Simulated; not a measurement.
# O6TaNdBa2, PBE: a self-consistent calculation at fixed positions

Program: an electronic-structure code (development build), plane waves with its own PAW datasets. The cell is disordered. It was generated, and needn't be a real material.

## Input

Lengths are in Å, energies in eV and positions fractional. Keys for the starting density, mixing and convergence are left out.

```yaml
crystal:
  lattice:
    - [5.925051, -1.087951, 0.331982]
    - [-0.297391, 4.432969, 0.29821]
    - [0.655087, -0.744791, 6.025078]
  atoms:
    - { symbol: O, position: [0.890188, 0.695176, 0.261773] }
    - { symbol: O, position: [0.939753, 0.823445, 0.677467] }
    - { symbol: O, position: [0.514094, 0.245765, 0.292503] }
    - { symbol: O, position: [0.184248, 0.81292, 0.509012] }
    - { symbol: Ta, position: [0.429728, 0.194642, 0.665924] }
    - { symbol: O, position: [0.113377, 0.9759, 0.953577] }
    - { symbol: O, position: [0.702126, 0.918496, 0.642267] }
    - { symbol: Nd, position: [0.436946, 0.726906, 0.006198] }
    - { symbol: Ba, position: [0.06768, 0.260804, 0.374198] }
    - { symbol: Ba, position: [0.859873, 0.356311, 0.916232] }
kpoints:
  mp_grid: { grid: [3, 4, 3], shift: [0.0, 0.0, 0.5] }
magnetization:
  spin_polarized: false
scf:
  occupations: { method: fermi_dirac }
  lower_state_search: "off"
hamiltonian:
  pseudopotentials: { kind: paw }
  xc: pbe
basis:
  ecutwfc: 420
```

## Result

- Free energy: -32558.3697 eV per cell, -3255.8370 eV per atom (its zero depends on the PAW datasets)
- Energy extrapolated to zero smearing: -32558.0554 eV per cell
- Valence electrons: 83
- k-points at the start of the run: 19
- Spin: not polarised

Electrons near each atom are the smooth valence density's integral over a sphere (radii in Å: O 0.95, Ta 1.40, Nd 1.40, Ba 1.40). The spheres may overlap, only waves up to 11 Å⁻¹ are summed, and the values aren't ionic charges.

| Atom | Electrons |
|---|---|
| O 1 | 5.48 |
| O 2 | 5.54 |
| O 3 | 5.52 |
| O 4 | 5.56 |
| Ta 5 | 10.97 |
| O 6 | 5.51 |
| O 7 | 5.56 |
| Nd 8 | 11.59 |
| Ba 9 | 7.56 |
| Ba 10 | 7.58 |

Long-wave Fourier components of the smooth valence density, as its integral over the cell times exp(-iG·r), in electrons:

| h k l | d, Å | Re | Im |
|---|---|---|---|
| 0 0 1 | 6.003 | -1.04 | 7.27 |
| 1 0 0 | 5.768 | 0.30 | -3.41 |
| 1 0 1 | 4.570 | -4.76 | -2.49 |
| 0 1 0 | 4.320 | 10.2 | 3.03 |
| 1 -1 0 | 3.928 | 1.06 | -11.0 |
| 1 0 -1 | 3.842 | -2.10 | 3.34 |
| 0 1 -1 | 3.540 | -4.26 | -4.09 |
| 1 -1 1 | 3.511 | -2.34 | 9.13 |
| 0 1 1 | 3.475 | -6.39 | 14.3 |
| 1 1 0 | 3.124 | -0.55 | 4.10 |
| 1 -1 -1 | 3.101 | -2.00 | 6.30 |
| 0 0 2 | 3.002 | 1.05 | -2.00 |
| 2 0 0 | 2.884 | 12.4 | 6.66 |
| 1 0 2 | 2.873 | 3.22 | -3.34 |

This state isn't known to be the ground state.
